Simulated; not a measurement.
# W2, a composed functional: a self-consistent calculation at fixed positions

Program: an electronic-structure code (development build), plane waves with its own PAW datasets. The system is an isolated atom, molecule or cluster in a periodic box.

## Input

Lengths are in Å, energies in eV and positions fractional. Keys for the starting density, mixing and convergence are left out.

```yaml
crystal:
  lattice:
    - [11.665783, 0.0, 0.0]
    - [0.0, 13.313826, 0.0]
    - [0.0, 0.0, 11.324256]
  atoms:
    - { symbol: W, position: [0.824782, 0.356746, 0.611771] }
    - { symbol: W, position: [0.709076, 0.507213, 0.477207] }
kpoints:
  mp_grid: { grid: [1, 1, 1], shift: [0.0, 0.0, 0.0] }
magnetization:
  spin_polarized: false
scf:
  occupations: { method: fermi_dirac }
  lower_state_search: "off"
hamiltonian:
  pseudopotentials: { kind: paw }
  xc: { exchange: r2scan, correlation: pbesol }
basis:
  ecutwfc: 500
```

## Result

- Free energy: -20800.1739 eV per cell, -10400.0870 eV per atom (its zero depends on the PAW datasets)
- Energy extrapolated to zero smearing: -20799.9695 eV per cell
- Valence electrons: 28
- k-points at the start of the run: 1
- Spin: not polarised

Electrons near each atom are the smooth valence density's integral over a sphere (radii in Å: W 1.40). The spheres may overlap, only waves up to 11 Å⁻¹ are summed, and the values aren't ionic charges.

| Atom | Electrons |
|---|---|
| W 1 | 11.82 |
| W 2 | 11.82 |

Long-wave Fourier components of the smooth valence density, as its integral over the cell times exp(-iG·r), in electrons:

| h k l | d, Å | Re | Im |
|---|---|---|---|
| 0 1 0 | 13.314 | -21.8 | -9.95 |
| 1 0 0 | 11.666 | 2.64 | 24.7 |
| 0 0 1 | 11.324 | -23.3 | 6.67 |
| 1 1 0 | 8.774 | 8.00 | -24.0 |
| 1 -1 0 | 8.774 | -8.82 | -14.9 |
| 0 1 1 | 8.626 | 25.1 | 3.74 |
| 0 1 -1 | 8.626 | 12.3 | 10.5 |
| 1 0 1 | 8.126 | -6.76 | -16.6 |
| 1 0 -1 | 8.126 | 4.32 | -24.7 |
| 1 1 1 | 6.936 | -0.95 | 23.0 |
| 1 1 -1 | 6.936 | -11.8 | 17.3 |
| 1 -1 1 | 6.936 | 5.70 | 5.39 |
| 1 -1 -1 | 6.936 | 5.58 | 21.5 |
| 0 2 0 | 6.657 | 9.36 | 10.8 |

A later search on this cell and these settings reached a state 143 meV per atom lower, so the state above isn't the ground state.
